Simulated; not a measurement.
# Al2AuS4, a composed functional: a self-consistent calculation at fixed positions

Program: an electronic-structure code (development build), plane waves with its own PAW datasets. The cell is a known structure type with other elements put in, at an estimated volume. It was generated, and needn't be a real material.

## Input

Lengths are in Å, energies in eV and positions fractional. Keys for the starting density, mixing and convergence are left out.

```yaml
crystal:
  lattice:
    - [0.0, 5.420883, 0.0]
    - [5.420883, 0.0, 0.0]
    - [2.710441, 2.710441, -5.067261]
  atoms:
    - { symbol: Al, position: [0.5, 0.5, 0.0] }
    - { symbol: Au, position: [0.0, 0.0, 0.0] }
    - { symbol: Al, position: [0.75, 0.25, 0.5] }
    - { symbol: S, position: [0.397, 0.417, 0.726] }
    - { symbol: S, position: [0.583, 0.123, 0.274] }
    - { symbol: S, position: [0.877, 0.857, 0.726] }
    - { symbol: S, position: [0.143, 0.603, 0.274] }
kpoints:
  mp_grid: { grid: [4, 4, 4], shift: [0.0, 0.0, 0.5] }
magnetization:
  spin_polarized: false
scf:
  occupations: { method: fermi_dirac }
  lower_state_search: "off"
hamiltonian:
  pseudopotentials: { kind: paw }
  xc: { exchange: b88, correlation: none }
basis:
  ecutwfc: 420
```

## Result

- Free energy: -17669.1384 eV per cell, -2524.1626 eV per atom (its zero depends on the PAW datasets)
- Energy extrapolated to zero smearing: -17669.0455 eV per cell
- Valence electrons: 49
- k-points at the start of the run: 12
- Spin: not polarised

Electrons near each atom are the smooth valence density's integral over a sphere (radii in Å: Al 1.40, Au 1.40, S 1.32). The spheres may overlap, only waves up to 11 Å⁻¹ are summed, and the values aren't ionic charges.

| Atom | Electrons |
|---|---|
| Al 1 | 2.56 |
| Au 2 | 17.82 |
| Al 3 | 2.34 |
| S 4 | 5.44 |
| S 5 | 5.44 |
| S 6 | 5.44 |
| S 7 | 5.44 |

Long-wave Fourier components of the smooth valence density, as its integral over the cell times exp(-iG·r), in electrons:

| h k l | d, Å | Re | Im |
|---|---|---|---|
| 0 0 1 | 5.067 | 13.0 | 0.00 |
| 0 1 0 | 4.780 | 12.5 | -0.58 |
| 1 0 0 | 4.780 | 12.5 | 0.58 |
| 0 1 1 | 4.780 | 12.5 | 0.58 |
| 1 0 1 | 4.780 | 12.5 | -0.58 |
| 1 1 1 | 3.833 | 14.0 | 0.00 |
| 1 -1 0 | 3.833 | 14.0 | 0.00 |
| 1 1 0 | 3.057 | 12.9 | 10.7 |
| 1 1 2 | 3.057 | 12.9 | -10.7 |
| 1 -1 1 | 3.057 | 12.9 | 10.7 |
| 1 -1 -1 | 3.057 | 12.9 | -10.7 |
| 0 1 -1 | 2.867 | 11.9 | 0.59 |
| 1 0 -1 | 2.867 | 11.9 | -0.59 |
| 0 1 2 | 2.867 | 11.9 | -0.59 |

This state isn't known to be the ground state.
